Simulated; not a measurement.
# Sb3Se4, a composed functional: a self-consistent calculation at fixed positions

Program: an electronic-structure code (development build), plane waves with its own PAW datasets. The cell is disordered. It was generated, and needn't be a real material.

## Input

Lengths are in Å, energies in eV and positions fractional. Keys for the starting density, mixing and convergence are left out.

```yaml
crystal:
  lattice:
    - [6.149157, 0.295733, -0.28828]
    - [0.15585, 6.970659, 0.119077]
    - [-0.867578, 0.719791, 5.191081]
  atoms:
    - { symbol: Sb, position: [0.731681, 0.077086, 0.617507] }
    - { symbol: Sb, position: [0.065541, 0.187142, 0.18901] }
    - { symbol: Se, position: [0.772482, 0.613477, 0.742867] }
    - { symbol: Se, position: [0.243799, 0.812685, 0.840179] }
    - { symbol: Sb, position: [0.310008, 0.371277, 0.708862] }
    - { symbol: Se, position: [0.59968, 0.480586, 0.227536] }
    - { symbol: Se, position: [0.015386, 0.727799, 0.30194] }
kpoints:
  mp_grid: { grid: [3, 3, 4], shift: [0.5, 0.0, 0.5] }
magnetization:
  spin_polarized: false
scf:
  occupations: { method: gaussian, width: 0.2406 }
  lower_state_search: "off"
hamiltonian:
  pseudopotentials: { kind: paw }
  xc: { exchange: { b88: 0.73, slater: 0.27 }, correlation: vwn5 }
basis:
  ecutwfc: 420
```

## Result

- Free energy: -41433.2081 eV per cell, -5919.0297 eV per atom (its zero depends on the PAW datasets)
- Energy extrapolated to zero smearing: -41433.1156 eV per cell
- Valence electrons: 109
- k-points at the start of the run: 18
- Spin: not polarised

Electrons near each atom are the smooth valence density's integral over a sphere (radii in Å: Sb 1.40, Se 1.40). The spheres may overlap, only waves up to 11 Å⁻¹ are summed, and the values aren't ionic charges.

| Atom | Electrons |
|---|---|
| Sb 1 | 12.80 |
| Sb 2 | 12.81 |
| Se 3 | 14.67 |
| Se 4 | 14.66 |
| Sb 5 | 12.80 |
| Se 6 | 14.71 |
| Se 7 | 14.66 |

Long-wave Fourier components of the smooth valence density, as its integral over the cell times exp(-iG·r), in electrons:

| h k l | d, Å | Re | Im |
|---|---|---|---|
| 0 1 0 | 6.860 | -14.4 | 8.05 |
| 1 0 0 | 6.004 | 10.7 | 2.58 |
| 0 0 1 | 5.130 | -3.17 | 7.29 |
| 1 1 0 | 4.767 | 12.9 | 3.23 |
| 0 1 1 | 4.481 | -8.22 | 7.99 |
| 1 0 -1 | 4.396 | -2.52 | 0.59 |
| 1 -1 0 | 4.304 | 13.8 | -16.7 |
| 1 -1 -1 | 3.820 | 8.34 | 6.35 |
| 0 1 -1 | 3.815 | 4.28 | -0.47 |
| 1 1 -1 | 3.593 | 13.8 | -8.57 |
| 1 0 1 | 3.542 | 2.93 | -24.3 |
| 0 2 0 | 3.430 | -8.35 | -8.89 |
| 1 1 1 | 3.399 | -0.68 | -29.6 |
| 1 2 0 | 3.119 | 4.48 | 9.92 |

This state isn't known to be the ground state.
